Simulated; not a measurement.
# Rh3LaB2, HSE06: a self-consistent calculation at fixed positions

Program: an electronic-structure code (development build), plane waves with its own PAW datasets. The cell is strained, with displaced atoms. It was generated, and needn't be a real material.

## Input

Lengths are in Å, energies in eV and positions fractional. Keys for the starting density, mixing and convergence are left out.

```yaml
crystal:
  lattice:
    - [5.455074, -0.02543, -0.090829]
    - [-2.74956, 4.861769, 0.113017]
    - [-0.052032, 0.044718, 3.192435]
  atoms:
    - { symbol: Rh, position: [0.502328, 0.97416, 0.485777] }
    - { symbol: Rh, position: [0.505472, 0.502342, 0.531225] }
    - { symbol: Rh, position: [0.004654, 0.561588, 0.467355] }
    - { symbol: La, position: [0.988866, 0.038285, 0.010027] }
    - { symbol: B, position: [0.290788, 0.619893, 0.978218] }
    - { symbol: B, position: [0.65221, 0.333643, 0.032732] }
kpoints:
  mp_grid: { grid: [2, 2, 4], shift: [0, 0, 0] }
magnetization:
  spin_polarized: false
scf:
  occupations: { method: fermi_dirac }
hamiltonian:
  pseudopotentials: { kind: paw }
  xc: hse06
basis:
  ecutwfc: 420
```

## Result

The hybrid ran on the mesh above. Its free energy and density were then corrected to a 4×4×6 mesh, by adding the change that a PBE run showed between the two meshes.

- Free energy: -25784.4119 eV per cell, -4297.4020 eV per atom (its zero depends on the PAW datasets)
- Valence electrons: 68
- k-points at the start of the run: 12
- Spin: not polarised

Electrons near each atom are the smooth valence density's integral over a sphere (radii in Å: Rh 1.40, La 1.40, B 1.15). The spheres may overlap, only waves up to 11 Å⁻¹ are summed, and the values aren't ionic charges.

| Atom | Electrons |
|---|---|
| Rh 1 | 16.52 |
| Rh 2 | 16.65 |
| Rh 3 | 16.68 |
| La 4 | 8.29 |
| B 5 | 2.90 |
| B 6 | 2.78 |

Long-wave Fourier components of the smooth valence density, as its integral over the cell times exp(-iG·r), in electrons:

| h k l | d, Å | Re | Im |
|---|---|---|---|
| 0 1 0 | 4.848 | -9.01 | 5.72 |
| 1 -1 0 | 4.770 | -8.16 | -0.62 |
| 1 0 0 | 4.735 | -8.82 | 0.45 |
| 0 0 1 | 3.190 | -26.0 | -1.49 |
| 1 -2 0 | 2.791 | -7.09 | 11.7 |
| 1 1 0 | 2.770 | -3.79 | 2.31 |
| 2 -1 0 | 2.726 | -4.40 | -2.81 |
| 1 -1 -1 | 2.705 | 11.9 | -1.70 |
| 0 1 1 | 2.700 | 11.1 | -7.38 |
| 1 0 -1 | 2.664 | 11.6 | 2.96 |
| 0 1 -1 | 2.632 | 9.78 | -4.96 |
| 1 0 1 | 2.628 | 11.9 | -3.21 |
| 1 -1 1 | 2.601 | 9.80 | 6.96 |
| 0 2 0 | 2.424 | 24.8 | -4.72 |

This state isn't known to be the ground state.
